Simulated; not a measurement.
# O8Li2Fe2GeP, PBE +U: a self-consistent calculation at fixed positions

Program: an electronic-structure code (development build), plane waves with its own PAW datasets. The cell is a crystal's, with a point defect. It was generated, and needn't be a real material.

## Input

Lengths are in Å, energies in eV and positions fractional. Keys for the starting density, mixing and convergence are left out.

```yaml
crystal:
  lattice:
    - [2.768933, 4.157506, 0.003557]
    - [2.761981, -4.152855, -0.013007]
    - [0.010537, -0.012355, -6.208755]
  atoms:
    - { symbol: O, position: [0.695787, 0.751594, 0.754828] }
    - { symbol: O, position: [0.297044, 0.234442, 0.25125] }
    - { symbol: O, position: [0.762615, 0.699423, 0.248381] }
    - { symbol: O, position: [0.229, 0.307075, 0.748464] }
    - { symbol: Li, position: [0.67916, 0.331964, 0.752816] }
    - { symbol: Li, position: [0.309904, 0.673537, 0.255442] }
    - { symbol: Fe, position: [0.999067, 0.002807, 0.000461], spin: 4.0 }
    - { symbol: Fe, position: [0.01418, 0.008893, 0.497441], spin: -4.0 }
    - { symbol: Ge, position: [0.331341, 0.659071, 0.74373] }
    - { symbol: P, position: [0.65519, 0.350627, 0.245826] }
    - { symbol: O, position: [0.246658, 0.75036, 0.960236] }
    - { symbol: O, position: [0.749555, 0.242327, 0.457375] }
    - { symbol: O, position: [0.753601, 0.248262, 0.044833] }
    - { symbol: O, position: [0.247307, 0.759311, 0.541817] }
kpoints:
  mp_grid: { grid: [4, 4, 3], shift: [0.5, 0.0, 0.0] }
magnetization:
  spin_polarized: true
scf:
  occupations: { method: fermi_dirac }
hamiltonian:
  pseudopotentials: { kind: paw }
  xc: pbe
  hubbard:
    sites: [{ species: Fe, l: d, u_eff: 4.4 }]
    projectors: all-electron-ortho-atomic
total_charge: 1
basis:
  ecutwfc: 420
```

## Result

- Free energy: -18966.2605 eV per cell, -1354.7329 eV per atom (its zero depends on the PAW datasets)
- Energy extrapolated to zero smearing: -18966.2604 eV per cell
- Valence electrons: 104
- k-points at the start of the run: 24
- Spin: collinear
- Total spin moment of the cell: about 0.0 μB

Electrons near each atom are the smooth valence density's integral over a sphere (radii in Å: O 0.95, Li 1.40, Fe 1.40, Ge 1.40, P 1.39). The spheres may overlap, only waves up to 11 Å⁻¹ are summed, and the values aren't ionic charges. The spin moments are the program's own, from other spheres that don't overlap.

| Atom | Electrons | Spin moment, μB |
|---|---|---|
| O 1 | 5.77 | 0.01 |
| O 2 | 5.81 | -0.01 |
| O 3 | 5.82 | 0.01 |
| O 4 | 5.85 | -0.01 |
| Li 5 | 3.31 | 0.00 |
| Li 6 | 3.39 | 0.00 |
| Fe 7 | 15.01 | 4.01 |
| Fe 8 | 15.06 | -3.99 |
| Ge 9 | 17.91 | 0.00 |
| P 10 | 8.90 | 0.00 |
| O 11 | 5.97 | 0.10 |
| O 12 | 5.86 | -0.05 |
| O 13 | 5.93 | 0.04 |
| O 14 | 6.09 | -0.09 |

Long-wave Fourier components of the smooth valence density, as its integral over the cell times exp(-iG·r), in electrons:

| h k l | d, Å | Re | Im |
|---|---|---|---|
| 0 0 1 | 6.209 | -0.29 | 8.39 |
| 1 0 0 | 4.608 | 15.4 | -8.91 |
| 0 1 0 | 4.601 | 14.0 | 6.63 |
| 1 -1 0 | 4.155 | 14.9 | 7.16 |
| 0 1 1 | 3.705 | -13.0 | -4.98 |
| 1 0 1 | 3.701 | 13.2 | -2.28 |
| 1 0 -1 | 3.699 | -12.5 | 6.08 |
| 0 1 -1 | 3.688 | 12.5 | 5.62 |
| 1 -1 -1 | 3.460 | 15.4 | 4.39 |
| 1 -1 1 | 3.447 | -14.8 | -3.57 |
| 0 0 2 | 3.104 | 5.25 | -0.40 |
| 1 1 0 | 2.765 | 35.4 | -1.65 |
| 0 1 2 | 2.579 | 30.2 | -6.45 |
| 1 0 2 | 2.575 | 27.7 | 6.13 |

This state isn't known to be the ground state.
